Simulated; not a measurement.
# Si2NdNi2, PBE: a self-consistent calculation at fixed positions

Program: an electronic-structure code (development build), plane waves with its own PAW datasets. The cell is strained, with displaced atoms. It was generated, and needn't be a real material.

## Input

Lengths are in Å, energies in eV and positions fractional. Keys for the starting density, mixing and convergence are left out.

```yaml
crystal:
  lattice:
    - [0.033739, 3.979834, -0.015792]
    - [4.247494, 0.033739, -0.032394]
    - [2.179231, 2.025611, -4.911583]
  atoms:
    - { symbol: Si, position: [0.367437, 0.37498, 0.278301] }
    - { symbol: Si, position: [0.63483, 0.609586, 0.717337] }
    - { symbol: Nd, position: [0.981883, 0.007123, 0.000404] }
    - { symbol: Ni, position: [0.229375, 0.708733, 0.518833] }
    - { symbol: Ni, position: [0.729824, 0.197933, 0.53146] }
kpoints:
  mp_grid: { grid: [5, 5, 4], shift: [0.5, 0.0, 0.0] }
magnetization:
  spin_polarized: false
scf:
  occupations: { method: fermi_dirac }
  lower_state_search: "off"
hamiltonian:
  pseudopotentials: { kind: paw }
  xc: pbe
basis:
  ecutwfc: 420
```

## Result

- Free energy: -20284.0362 eV per cell, -4056.8072 eV per atom (its zero depends on the PAW datasets)
- Energy extrapolated to zero smearing: -20283.7185 eV per cell
- Valence electrons: 58
- k-points at the start of the run: 51
- Spin: not polarised

Electrons near each atom are the smooth valence density's integral over a sphere (radii in Å: Si 1.40, Nd 1.40, Ni 1.38). The spheres may overlap, only waves up to 11 Å⁻¹ are summed, and the values aren't ionic charges.

| Atom | Electrons |
|---|---|
| Si 1 | 3.47 |
| Si 2 | 3.73 |
| Nd 3 | 11.51 |
| Ni 4 | 17.97 |
| Ni 5 | 17.90 |

Long-wave Fourier components of the smooth valence density, as its integral over the cell times exp(-iG·r), in electrons:

| h k l | d, Å | Re | Im |
|---|---|---|---|
| 0 0 1 | 4.887 | -22.5 | 5.03 |
| 0 1 1 | 3.917 | 6.83 | -0.53 |
| 0 1 0 | 3.873 | 6.74 | -0.23 |
| 1 0 1 | 3.696 | 4.83 | 0.94 |
| 1 0 0 | 3.676 | 5.85 | 0.97 |
| 1 1 1 | 2.928 | -17.8 | -6.54 |
| 1 -1 0 | 2.880 | -18.4 | 5.28 |
| 0 1 2 | 2.604 | 5.41 | -0.15 |
| 0 1 -1 | 2.566 | 4.52 | -1.00 |
| 1 0 2 | 2.530 | 8.02 | 0.19 |
| 1 1 2 | 2.530 | 29.2 | 2.94 |
| 1 0 -1 | 2.511 | 6.80 | 0.82 |
| 1 1 0 | 2.494 | 27.3 | 10.4 |
| 1 -1 -1 | 2.487 | 29.0 | 0.61 |

This state isn't known to be the ground state.
